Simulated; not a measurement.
# Cr3P3Tm3, a composed functional: a self-consistent calculation at fixed positions

Program: an electronic-structure code (development build), plane waves with its own PAW datasets. The cell is disordered. It was generated, and needn't be a real material.

## Input

Lengths are in Å, energies in eV and positions fractional. Keys for the starting density, mixing and convergence are left out.

```yaml
crystal:
  lattice:
    - [4.948731, -0.235899, -0.111179]
    - [-0.92344, 5.163683, -0.45482]
    - [-0.782759, 0.412663, 5.767009]
  atoms:
    - { symbol: Cr, position: [0.902478, 0.304941, 0.37373] }
    - { symbol: Cr, position: [0.634025, 0.642346, 0.298625] }
    - { symbol: Cr, position: [0.497078, 0.453578, 0.665455] }
    - { symbol: P, position: [0.196159, 0.033239, 0.392681] }
    - { symbol: P, position: [0.114511, 0.711475, 0.169812] }
    - { symbol: Tm, position: [0.182643, 0.186632, 0.977917] }
    - { symbol: Tm, position: [0.060477, 0.662435, 0.730591] }
    - { symbol: Tm, position: [0.627299, 0.98186, 0.669955] }
    - { symbol: P, position: [0.712333, 0.317369, 0.999257] }
kpoints:
  mp_grid: { grid: [4, 4, 3], shift: [0.0, 0.0, 0.5] }
magnetization:
  spin_polarized: false
scf:
  occupations: { method: fermi_dirac }
  lower_state_search: "off"
hamiltonian:
  pseudopotentials: { kind: paw }
  xc: { exchange: { rpw86: 0.72, b88: 0.28 }, correlation: vwn5 }
basis:
  ecutwfc: 420
```

## Result

- Free energy: -51757.8785 eV per cell, -5750.8754 eV per atom (its zero depends on the PAW datasets)
- Energy extrapolated to zero smearing: -51757.4203 eV per cell
- Valence electrons: 126
- k-points at the start of the run: 26
- Spin: not polarised

Electrons near each atom are the smooth valence density's integral over a sphere (radii in Å: Cr 1.40, P 1.39, Tm 1.40). The spheres may overlap, only waves up to 11 Å⁻¹ are summed, and the values aren't ionic charges.

| Atom | Electrons |
|---|---|
| Cr 1 | 13.81 |
| Cr 2 | 13.37 |
| Cr 3 | 13.74 |
| P 4 | 5.23 |
| P 5 | 5.11 |
| Tm 6 | 21.37 |
| Tm 7 | 21.41 |
| Tm 8 | 21.43 |
| P 9 | 5.25 |

Long-wave Fourier components of the smooth valence density, as its integral over the cell times exp(-iG·r), in electrons:

| h k l | d, Å | Re | Im |
|---|---|---|---|
| 0 0 1 | 5.757 | -8.23 | 25.2 |
| 0 1 0 | 5.134 | -5.11 | -5.18 |
| 1 0 0 | 4.771 | 5.30 | 2.36 |
| 1 0 -1 | 4.006 | 5.88 | -19.9 |
| 1 -1 0 | 3.959 | 1.93 | 1.99 |
| 0 1 -1 | 3.888 | 15.1 | -20.1 |
| 0 1 1 | 3.779 | -3.40 | -7.58 |
| 1 -1 -1 | 3.448 | 14.6 | 6.41 |
| 1 0 1 | 3.412 | 18.3 | -27.7 |
| 1 1 0 | 3.163 | -12.8 | -2.33 |
| 1 -1 1 | 3.104 | 20.0 | -21.8 |
| 1 1 -1 | 2.931 | 31.6 | -0.16 |
| 0 0 2 | 2.879 | -19.2 | -5.92 |
| 1 0 -2 | 2.663 | 3.24 | -34.9 |

This state isn't known to be the ground state.
